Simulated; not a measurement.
# Cd2Cl4, r2SCAN: a self-consistent calculation at fixed positions

Program: an electronic-structure code (development build), plane waves with its own PAW datasets. The cell is a known structure type with other elements put in, at an estimated volume, with no exact symmetry. It was generated, and needn't be a real material.

## Input

Lengths are in Å, energies in eV and positions fractional. Keys for the starting density, mixing and convergence are left out.

```yaml
crystal:
  lattice:
    - [5.85535715, 3.35750911, -0.01661671]
    - [-1.92872679, 3.31756943, -0.00324166]
    - [1.94167567, 1.10767461, 5.90161047]
  atoms:
    - { symbol: Cd, position: [0.980397, 0.963201, 0.016664] }
    - { symbol: Cd, position: [0.509285, 0.531311, 0.995701] }
    - { symbol: Cl, position: [0.243566, 0.511249, 0.739943] }
    - { symbol: Cl, position: [0.731873, 0.021929, 0.815588] }
    - { symbol: Cl, position: [0.230356, 0.939969, 0.255317] }
    - { symbol: Cl, position: [0.700422, 0.500821, 0.279415] }
kpoints:
  mp_grid: { grid: [3, 5, 3], shift: [0.0, 0.0, 0.0] }
magnetization:
  spin_polarized: false
scf:
  occupations: { method: fermi_dirac }
  lower_state_search: "off"
hamiltonian:
  pseudopotentials: { kind: paw }
  xc: r2scan
basis:
  ecutwfc: 500
```

## Result

- Free energy: -20878.0488 eV per cell, -3479.6748 eV per atom (its zero depends on the PAW datasets)
- Energy extrapolated to zero smearing: -20878.0488 eV per cell
- Valence electrons: 68
- k-points at the start of the run: 23
- Spin: not polarised

Electrons near each atom are the smooth valence density's integral over a sphere (radii in Å: Cd 1.40, Cl 1.28). The spheres may overlap, only waves up to 11 Å⁻¹ are summed, and the values aren't ionic charges.

| Atom | Electrons |
|---|---|
| Cd 1 | 18.55 |
| Cd 2 | 18.66 |
| Cl 3 | 6.18 |
| Cl 4 | 6.34 |
| Cl 5 | 6.21 |
| Cl 6 | 6.22 |

Long-wave Fourier components of the smooth valence density, as the integral over the cell of the density times exp(-iG·r), in electrons:

| h k l | d, Å | Re | Im |
|---|---|---|---|
| 1 0 0 | 6.318 | -1.65 | 2.87 |
| 0 0 1 | 5.907 | 35.8 | -1.84 |
| 1 0 1 | 5.356 | 0.28 | 3.32 |
| 0 1 0 | 3.837 | -0.49 | 7.97 |
| 1 0 -1 | 3.712 | -0.57 | 5.59 |
| 2 0 1 | 3.312 | 25.5 | 0.38 |
| 1 -1 0 | 3.287 | 26.9 | 0.60 |
| 1 1 0 | 3.273 | 30.2 | 2.00 |
| 0 1 -1 | 3.220 | 0.25 | 7.60 |
| 0 1 1 | 3.216 | 4.08 | 3.75 |
| 2 0 0 | 3.159 | 13.0 | -2.55 |
| 1 0 2 | 3.132 | -3.50 | -0.21 |
| 1 -1 1 | 3.128 | 12.5 | -0.13 |
| 1 1 1 | 3.111 | 12.7 | -0.39 |

This state isn't known to be the ground state.
